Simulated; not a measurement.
# AgO2Cu, a composed functional: a self-consistent calculation at fixed positions

Program: an electronic-structure code (development build), plane waves with its own PAW datasets. The cell matches entry 3000420 of the Crystallography Open Database, at 0.960 times its volume per atom.

## Input

Lengths are in Å, energies in eV and positions fractional. Keys for the starting density, mixing and convergence are left out.

```yaml
crystal:
  lattice:
    - [1.4990556, 0.86547759, 6.11309456]
    - [-1.4990556, 0.86547759, 6.11309456]
    - [0.0, -1.73096504, 6.11309456]
  atoms:
    - { symbol: Ag, position: [0.0, 0.0, 0.0], spin: 0.0 }
    - { symbol: O, position: [0.1112, 0.1112, 0.1112], spin: 0.0 }
    - { symbol: O, position: [0.8888, 0.8888, 0.8888], spin: 0.0 }
    - { symbol: Cu, position: [0.5, 0.5, 0.5], spin: 1.0 }
kpoints:
  mp_grid: { grid: [7, 7, 7], shift: [0, 0, 0] }
magnetization:
  spin_polarized: true
scf:
  occupations: { method: fermi_dirac }
hamiltonian:
  pseudopotentials: { kind: paw }
  xc:
    exchange: pbe
    correlation: pbe
    exx: { coeff: 0.274, omega: 0.315 }
basis:
  ecutwfc: 420
```

## Result

- Free energy: -15348.5402 eV per cell, -3837.1350 eV per atom (its zero depends on the PAW datasets)
- Energy extrapolated to zero smearing: -15348.5389 eV per cell
- Valence electrons: 50
- k-points at the start of the run: 44
- Spin: collinear
- Total spin moment of the cell: about 2.0 μB

Electrons near each atom are the smooth valence density's integral over a sphere (radii in Å: Ag 1.40, O 0.95, Cu 1.40). The spheres may overlap, only waves up to 11 Å⁻¹ are summed, and the values aren't ionic charges. The spin moments are the program's own, from other spheres that don't overlap.

| Atom | Electrons | Spin moment, μB |
|---|---|---|
| Ag 1 | 18.21 | 0.06 |
| O 2 | 5.67 | 0.44 |
| O 3 | 5.67 | 0.44 |
| Cu 4 | 19.03 | 1.06 |

Long-wave Fourier components of the smooth valence density, as the integral over the cell of the density times exp(-iG·r), in electrons:

| h k l | d, Å | Re | Im |
|---|---|---|---|
| 1 1 1 | 6.113 | -6.15 | 0.00 |
| 2 2 2 | 3.057 | 22.8 | 0.00 |
| 0 0 1 | 2.571 | 3.90 | 0.00 |
| 0 1 0 | 2.571 | 3.90 | 0.00 |
| 1 0 0 | 2.571 | 3.90 | 0.00 |
| 0 1 1 | 2.498 | 25.3 | 0.00 |
| 1 1 0 | 2.498 | 25.3 | 0.00 |
| 1 0 1 | 2.498 | 25.3 | 0.00 |
| 1 1 2 | 2.259 | 15.5 | 0.00 |
| 1 2 1 | 2.259 | 15.5 | 0.00 |
| 2 1 1 | 2.259 | 15.5 | 0.00 |
| 1 2 2 | 2.119 | -8.79 | 0.00 |
| 2 2 1 | 2.119 | -8.79 | 0.00 |
| 2 1 2 | 2.119 | -8.79 | 0.00 |

This state isn't known to be the ground state.
